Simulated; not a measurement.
# PbCoTeO6, PBEsol: a self-consistent calculation at fixed positions

Program: an electronic-structure code (development build), plane waves with its own PAW datasets. The cell is a crystal's, with a point defect. It was generated, and needn't be a real material.

## Input

Lengths are in Å, energies in eV and positions fractional. Keys for the starting density, mixing and convergence are left out.

```yaml
crystal:
  lattice:
    - [-2.843484, 2.841605, 4.024231]
    - [2.830885, -2.842743, 4.016124]
    - [2.858168, 2.857427, -4.025036]
  atoms:
    - { symbol: Pb, position: [0.754505, 0.251287, 0.505097] }
    - { symbol: Co, position: [0.995663, 0.012264, 0.002] }
    - { symbol: Te, position: [0.507632, 0.487889, 0.008724] }
    - { symbol: O, position: [0.262436, 0.236898, 0.518869] }
    - { symbol: O, position: [0.2566, 0.751438, 0.003822] }
    - { symbol: O, position: [0.716502, 0.721718, 0.442328] }
    - { symbol: O, position: [0.704575, 0.274668, 0.985061] }
    - { symbol: O, position: [0.24562, 0.247057, 0.985133] }
    - { symbol: O, position: [0.741703, 0.739086, 0.011067] }
kpoints:
  mp_grid: { grid: [4, 4, 5], shift: [0.5, 0.5, 0.0] }
magnetization:
  spin_polarized: false
scf:
  occupations: { method: fermi_dirac }
  lower_state_search: "off"
hamiltonian:
  pseudopotentials: { kind: paw }
  xc: pbesol
basis:
  ecutwfc: 420
```

## Result

- Free energy: -27102.2527 eV per cell, -3011.3614 eV per atom (its zero depends on the PAW datasets)
- Energy extrapolated to zero smearing: -27102.0559 eV per cell
- Valence electrons: 83
- k-points at the start of the run: 40
- Spin: not polarised

Electrons near each atom are the smooth valence density's integral over a sphere (radii in Å: Pb 1.40, Co 1.39, Te 1.40, O 0.95). The spheres may overlap, only waves up to 11 Å⁻¹ are summed, and the values aren't ionic charges.

| Atom | Electrons |
|---|---|
| Pb 1 | 11.68 |
| Co 2 | 16.19 |
| Te 3 | 16.16 |
| O 4 | 5.56 |
| O 5 | 5.50 |
| O 6 | 5.75 |
| O 7 | 5.90 |
| O 8 | 5.62 |
| O 9 | 5.59 |

Long-wave Fourier components of the smooth valence density, as its integral over the cell times exp(-iG·r), in electrons:

| h k l | d, Å | Re | Im |
|---|---|---|---|
| 1 0 -1 | 4.651 | -0.67 | -9.72 |
| 0 1 -1 | 4.650 | -2.32 | 7.72 |
| 1 0 0 | 4.649 | -0.66 | 10.8 |
| 0 1 0 | 4.637 | 0.82 | -12.2 |
| 0 0 1 | 4.037 | 26.1 | -1.24 |
| 1 1 -1 | 4.020 | 25.8 | 0.53 |
| 1 -1 0 | 4.016 | 26.0 | -2.49 |
| 1 1 -2 | 2.852 | 19.7 | 0.76 |
| 1 -1 1 | 2.849 | 20.0 | -3.25 |
| 1 1 0 | 2.845 | 19.5 | -2.68 |
| 1 -1 -1 | 2.845 | 19.5 | 0.90 |
| 2 0 -1 | 2.844 | 19.7 | -2.00 |
| 0 2 -1 | 2.838 | 19.1 | 2.41 |
| 0 1 -2 | 2.434 | 4.25 | -8.05 |

This state isn't known to be the ground state.
